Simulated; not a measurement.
# Ga4Ca, a composed functional: a self-consistent calculation at fixed positions

Program: an electronic-structure code (development build), plane waves with its own PAW datasets. The cell is a known structure type with other elements put in, then strained and with its atoms displaced. It was generated, and needn't be a real material.

## Input

Lengths are in Å, energies in eV and positions fractional. Keys for the starting density, mixing and convergence are left out.

```yaml
crystal:
  lattice:
    - [0.112278, 4.377168, -0.047923]
    - [4.337385, 0.112278, 0.07225]
    - [2.128566, 2.308575, -5.68001]
  atoms:
    - { symbol: Ga, position: [0.709766, 0.244127, 0.504716] }
    - { symbol: Ga, position: [0.236571, 0.812437, 0.493934] }
    - { symbol: Ca, position: [0.963606, 0.011502, 0.011722] }
    - { symbol: Ga, position: [0.373708, 0.326244, 0.26029] }
    - { symbol: Ga, position: [0.559508, 0.568608, 0.789055] }
kpoints:
  mp_grid: { grid: [5, 5, 3], shift: [0.0, 0.5, 0.5] }
magnetization:
  spin_polarized: false
scf:
  occupations: { method: fermi_dirac }
  lower_state_search: "off"
hamiltonian:
  pseudopotentials: { kind: paw }
  xc: { exchange: rpw86, correlation: vwn5 }
basis:
  ecutwfc: 420
```

## Result

- Free energy: -17250.9177 eV per cell, -3450.1835 eV per atom (its zero depends on the PAW datasets)
- Energy extrapolated to zero smearing: -17250.8860 eV per cell
- Valence electrons: 62
- k-points at the start of the run: 38
- Spin: not polarised

Electrons near each atom are the smooth valence density's integral over a sphere (radii in Å: Ga 1.40, Ca 1.40). The spheres may overlap, only waves up to 11 Å⁻¹ are summed, and the values aren't ionic charges.

| Atom | Electrons |
|---|---|
| Ga 1 | 12.09 |
| Ga 2 | 12.15 |
| Ca 3 | 8.42 |
| Ga 4 | 12.32 |
| Ga 5 | 12.06 |

Long-wave Fourier components of the smooth valence density, as its integral over the cell times exp(-iG·r), in electrons:

| h k l | d, Å | Re | Im |
|---|---|---|---|
| 0 0 1 | 5.689 | -13.0 | -1.00 |
| 1 0 1 | 4.113 | -5.29 | 0.54 |
| 0 1 0 | 4.095 | -3.15 | -6.26 |
| 1 0 0 | 4.049 | -12.2 | -2.39 |
| 0 1 1 | 4.002 | -12.5 | -3.11 |
| 1 1 1 | 3.160 | 4.89 | 7.57 |
| 1 -1 0 | 3.000 | 6.01 | -6.69 |
| 0 1 -1 | 2.903 | 11.0 | 6.01 |
| 1 0 2 | 2.899 | 18.1 | -0.89 |
| 0 0 2 | 2.844 | 6.24 | 4.69 |
| 1 0 -1 | 2.832 | 14.9 | 4.90 |
| 0 1 2 | 2.806 | 18.0 | -1.38 |
| 1 1 0 | 2.772 | 25.3 | 2.70 |
| 1 1 2 | 2.753 | 21.4 | -0.15 |

This state isn't known to be the ground state.
